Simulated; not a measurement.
# LiNiGa2, PBE: a self-consistent calculation at fixed positions

Program: an electronic-structure code (development build), plane waves with its own PAW datasets. The cell is a known structure type with other elements put in, then strained and with its atoms displaced. It was generated, and needn't be a real material.

## Input

Lengths are in Å, energies in eV and positions fractional. Keys for the starting density, mixing and convergence are left out.

```yaml
crystal:
  lattice:
    - [0.025076, 2.931374, 2.94193]
    - [2.972156, 0.01407, 2.952936]
    - [2.975147, 2.945371, 0.011079]
  atoms:
    - { symbol: Li, position: [0.989634, 0.014069, 0.983086] }
    - { symbol: Ni, position: [0.460874, 0.529294, 0.559065] }
    - { symbol: Ga, position: [0.249177, 0.245731, 0.227709] }
    - { symbol: Ga, position: [0.77667, 0.732753, 0.763213] }
kpoints:
  mp_grid: { grid: [5, 5, 5], shift: [0.5, 0.0, 0.0] }
magnetization:
  spin_polarized: false
scf:
  occupations: { method: fermi_dirac }
  lower_state_search: "off"
hamiltonian:
  pseudopotentials: { kind: paw }
  xc: pbe
basis:
  ecutwfc: 420
```

## Result

- Free energy: -13611.6461 eV per cell, -3402.9115 eV per atom (its zero depends on the PAW datasets)
- Energy extrapolated to zero smearing: -13611.6306 eV per cell
- Valence electrons: 47
- k-points at the start of the run: 63
- Spin: not polarised

Electrons near each atom are the smooth valence density's integral over a sphere (radii in Å: Li 1.40, Ni 1.38, Ga 1.40). The spheres may overlap, only waves up to 11 Å⁻¹ are summed, and the values aren't ionic charges.

| Atom | Electrons |
|---|---|
| Li 1 | 3.39 |
| Ni 2 | 17.91 |
| Ga 3 | 12.27 |
| Ga 4 | 12.26 |

Long-wave Fourier components of the smooth valence density, as its integral over the cell times exp(-iG·r), in electrons:

| h k l | d, Å | Re | Im |
|---|---|---|---|
| 1 1 1 | 3.420 | -14.8 | 4.56 |
| 0 0 1 | 3.402 | -9.26 | 5.57 |
| 0 1 0 | 3.398 | -13.0 | 2.42 |
| 1 0 0 | 3.381 | -10.3 | -3.53 |
| 0 1 1 | 2.961 | -4.53 | -8.88 |
| 1 1 0 | 2.942 | -2.59 | 1.05 |
| 1 0 1 | 2.931 | -2.33 | -0.43 |
| 1 2 1 | 2.095 | 25.2 | -3.95 |
| 1 1 2 | 2.093 | 23.7 | -5.92 |
| 1 0 -1 | 2.079 | 24.4 | 4.59 |
| 0 1 -1 | 2.076 | 26.1 | 2.27 |
| 2 1 1 | 2.076 | 26.0 | -1.36 |
| 1 -1 0 | 2.073 | 25.1 | 2.61 |
| 1 2 2 | 1.791 | -1.87 | 7.68 |

This state isn't known to be the ground state.
